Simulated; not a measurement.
# C2H4, r2SCAN: a self-consistent calculation at fixed positions

Program: an electronic-structure code (development build), plane waves with its own PAW datasets. The system is an isolated atom, molecule or cluster in a periodic box.

## Input

Lengths are in Å, energies in eV and positions fractional. Keys for the starting density, mixing and convergence are left out.

```yaml
crystal:
  lattice:
    - [10.51743, 0.0, 0.0]
    - [0.0, 9.537343, 0.0]
    - [0.0, 0.0, 9.837799]
  atoms:
    - { symbol: C, position: [0.505604126, 0.536212411, 0.414592478], spin: 2.0 }
    - { symbol: C, position: [0.487256265, 0.521356113, 0.565145103] }
    - { symbol: H, position: [0.610709701, 0.521423193, 0.385731966] }
    - { symbol: H, position: [0.558639347, 0.582982319, 0.614268034] }
    - { symbol: H, position: [0.500675674, 0.417017681, 0.5920845] }
    - { symbol: H, position: [0.389290299, 0.550222924, 0.585251482] }
kpoints:
  mp_grid: { grid: [1, 1, 1], shift: [0.0, 0.0, 0.0] }
magnetization:
  spin_polarized: true
scf:
  occupations: { method: gaussian, width: 0.0172 }
hamiltonian:
  pseudopotentials: { kind: paw }
  xc: r2scan
basis:
  ecutwfc: 500
```

## Result

- Free energy: -563.7574 eV per cell, -93.9596 eV per atom (its zero depends on the PAW datasets)
- Energy extrapolated to zero smearing: -563.7574 eV per cell
- Valence electrons: 12
- k-points at the start of the run: 1
- Spin: collinear
- Total spin moment of the cell: about 0.0 μB

Electrons near each atom are the smooth valence density's integral over a sphere (radii in Å: C 1.06, H 0.66). The spheres may overlap, only waves up to 11 Å⁻¹ are summed, and the values aren't ionic charges. The spin moments are the program's own, from other spheres that don't overlap.

| Atom | Electrons | Spin moment, μB |
|---|---|---|
| C 1 | 3.78 | 0.00 |
| C 2 | 4.75 | 0.00 |
| H 3 | 0.81 | 0.00 |
| H 4 | 0.89 | 0.02 |
| H 5 | 0.93 | -0.01 |
| H 6 | 0.88 | -0.01 |

Long-wave Fourier components of the smooth valence density, as its integral over the cell times exp(-iG·r), in electrons:

| h k l | d, Å | Re | Im |
|---|---|---|---|
| 1 0 0 | 10.517 | -11.0 | 0.09 |
| 0 0 1 | 9.838 | -9.75 | 0.44 |
| 0 1 0 | 9.537 | -11.0 | 1.82 |
| 1 0 1 | 7.185 | 9.55 | -0.43 |
| 1 0 -1 | 7.185 | 8.36 | 0.46 |
| 1 1 0 | 7.065 | 10.0 | -1.71 |
| 1 -1 0 | 7.065 | 10.1 | 1.55 |
| 0 1 1 | 6.848 | 9.08 | -1.79 |
| 0 1 -1 | 6.848 | 8.78 | -1.11 |
| 1 1 1 | 5.739 | -8.96 | 1.69 |
| 1 1 -1 | 5.739 | -7.47 | 0.87 |
| 1 -1 1 | 5.739 | -8.62 | -1.01 |
| 1 -1 -1 | 5.739 | -7.79 | -1.61 |
| 2 0 0 | 5.259 | 8.49 | -0.14 |

This state isn't known to be the ground state.
